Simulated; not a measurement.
# CdIO6H3, PBE: a self-consistent calculation at fixed positions

Program: an electronic-structure code (development build), plane waves with its own PAW datasets. The cell is a known structure type with other elements put in, at an estimated volume, with no exact symmetry. It was generated, and needn't be a real material.

## Input

Lengths are in Å, energies in eV and positions fractional. Keys for the starting density, mixing and convergence are left out.

```yaml
crystal:
  lattice:
    - [4.847476, 0.0, 0.0]
    - [2.359118, 4.806849, 0.0]
    - [1.325326, 1.982117, 5.130048]
  atoms:
    - { symbol: Cd, position: [0.0, 0.0, 0.0] }
    - { symbol: I, position: [0.52212, 0.52248, 0.48254] }
    - { symbol: O, position: [0.7799, 0.4264, 0.7348] }
    - { symbol: O, position: [0.5422, 0.89, 0.3179] }
    - { symbol: O, position: [0.5049, 0.1288, 0.6672] }
    - { symbol: H, position: [0.692883, 0.131804, 0.69924] }
    - { symbol: O, position: [0.271, 0.5785, 0.2407] }
    - { symbol: O, position: [0.87, 0.3415, 0.2739] }
    - { symbol: H, position: [0.938767, 0.269294, 0.44834] }
    - { symbol: O, position: [0.1726, 0.6679, 0.7013] }
    - { symbol: H, position: [0.208726, 0.547688, 0.885459] }
kpoints:
  mp_grid: { grid: [4, 4, 4], shift: [0.0, 0.5, 0.0] }
magnetization:
  spin_polarized: false
scf:
  occupations: { method: gaussian, width: 0.1799 }
  lower_state_search: "off"
hamiltonian:
  pseudopotentials: { kind: paw }
  xc: pbe
basis:
  ecutwfc: 420
```

## Result

- Free energy: -19208.0922 eV per cell, -1746.1902 eV per atom (its zero depends on the PAW datasets)
- Energy extrapolated to zero smearing: -19208.0922 eV per cell
- Valence electrons: 76
- k-points at the start of the run: 32
- Spin: not polarised

Electrons near each atom are the smooth valence density's integral over a sphere (radii in Å: Cd 1.40, I 1.40, O 0.95, H 0.66). The spheres may overlap, only waves up to 11 Å⁻¹ are summed, and the values aren't ionic charges.

| Atom | Electrons |
|---|---|
| Cd 1 | 18.68 |
| I 2 | 16.66 |
| O 3 | 5.72 |
| O 4 | 5.69 |
| O 5 | 5.83 |
| H 6 | 1.12 |
| O 7 | 5.72 |
| O 8 | 5.86 |
| H 9 | 1.09 |
| O 10 | 5.89 |
| H 11 | 1.02 |

Long-wave Fourier components of the smooth valence density, as its integral over the cell times exp(-iG·r), in electrons:

| h k l | d, Å | Re | Im |
|---|---|---|---|
| 0 0 1 | 5.130 | -4.50 | -1.07 |
| 0 1 0 | 4.484 | -3.67 | 0.74 |
| 1 0 0 | 4.343 | 0.24 | 2.71 |
| 0 1 1 | 4.211 | 28.1 | 0.45 |
| 1 1 0 | 3.987 | 27.6 | -2.42 |
| 1 1 1 | 3.952 | 0.06 | 3.36 |
| 1 0 1 | 3.420 | 26.8 | -1.48 |
| 1 0 -1 | 3.219 | 27.5 | -4.15 |
| 0 1 -1 | 2.898 | 18.0 | -1.31 |
| 1 1 -1 | 2.694 | 11.4 | 2.11 |
| 0 1 2 | 2.682 | 9.25 | 0.19 |
| 1 1 2 | 2.662 | 25.5 | -2.05 |
| 1 2 1 | 2.653 | 12.9 | -0.81 |
| 1 -1 0 | 2.648 | 2.86 | 2.81 |

This state isn't known to be the ground state.
